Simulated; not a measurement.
# LiRhF6, PBEsol: a self-consistent calculation at fixed positions

Program: an electronic-structure code (development build), plane waves with its own PAW datasets. The cell matches entry 1531406 of the Crystallography Open Database, at 1.010 times its volume per atom.

## Input

Lengths are in Å, energies in eV and positions fractional. Keys for the starting density, mixing and convergence are left out.

```yaml
crystal:
  lattice:
    - [2.518483, 4.362137, 0.0]
    - [-2.518483, 4.362137, 0.0]
    - [0.0, -2.908092, 4.534712]
  atoms:
    - { symbol: Li, position: [0.5, 0.5, 0.5] }
    - { symbol: Rh, position: [0.0, 0.0, 0.0] }
    - { symbol: F, position: [0.2352, 0.8902, 0.7615] }
    - { symbol: F, position: [0.6361, 0.2352, 0.7615] }
    - { symbol: F, position: [0.8902, 0.6361, 0.7615] }
    - { symbol: F, position: [0.7648, 0.1098, 0.2385] }
    - { symbol: F, position: [0.3639, 0.7648, 0.2385] }
    - { symbol: F, position: [0.1098, 0.3639, 0.2385] }
kpoints:
  mp_grid: { grid: [4, 4, 4], shift: [0.0, 0.0, 0.0] }
magnetization:
  spin_polarized: false
scf:
  occupations: { method: fermi_dirac }
  lower_state_search: "off"
hamiltonian:
  pseudopotentials: { kind: paw }
  xc: pbesol
basis:
  ecutwfc: 420
```

## Result

- Free energy: -11342.2138 eV per cell, -1417.7767 eV per atom (its zero depends on the PAW datasets)
- Energy extrapolated to zero smearing: -11342.0551 eV per cell
- Valence electrons: 62
- k-points at the start of the run: 14
- Spin: not polarised

Electrons near each atom are the smooth valence density's integral over a sphere (radii in Å: Li 1.40, Rh 1.40, F 0.96). The spheres may overlap, only waves up to 11 Å⁻¹ are summed, and the values aren't ionic charges.

| Atom | Electrons |
|---|---|
| Li 1 | 3.23 |
| Rh 2 | 17.50 |
| F 3 | 6.67 |
| F 4 | 6.67 |
| F 5 | 6.67 |
| F 6 | 6.67 |
| F 7 | 6.67 |
| F 8 | 6.67 |

Long-wave Fourier components of the smooth valence density, as its integral over the cell times exp(-iG·r), in electrons:

| h k l | d, Å | Re | Im |
|---|---|---|---|
| 0 0 1 | 4.535 | 13.7 | 0.00 |
| 1 0 0 | 4.154 | 13.1 | 0.00 |
| 1 1 -1 | 4.154 | 13.1 | 0.00 |
| 0 1 0 | 4.154 | 13.1 | 0.00 |
| 0 1 -1 | 3.672 | 18.6 | 0.00 |
| 1 0 -1 | 3.672 | 18.6 | 0.00 |
| 1 1 0 | 3.672 | 18.6 | 0.00 |
| 0 1 1 | 2.682 | 7.23 | 0.00 |
| 1 0 1 | 2.682 | 7.23 | 0.00 |
| 1 1 -2 | 2.682 | 7.23 | 0.00 |
| 1 -1 0 | 2.518 | -3.06 | 0.00 |
| 2 1 -1 | 2.518 | -3.06 | 0.00 |
| 1 2 -1 | 2.518 | -3.06 | 0.00 |
| 0 1 -2 | 2.309 | 5.05 | 0.00 |

This state isn't known to be the ground state.
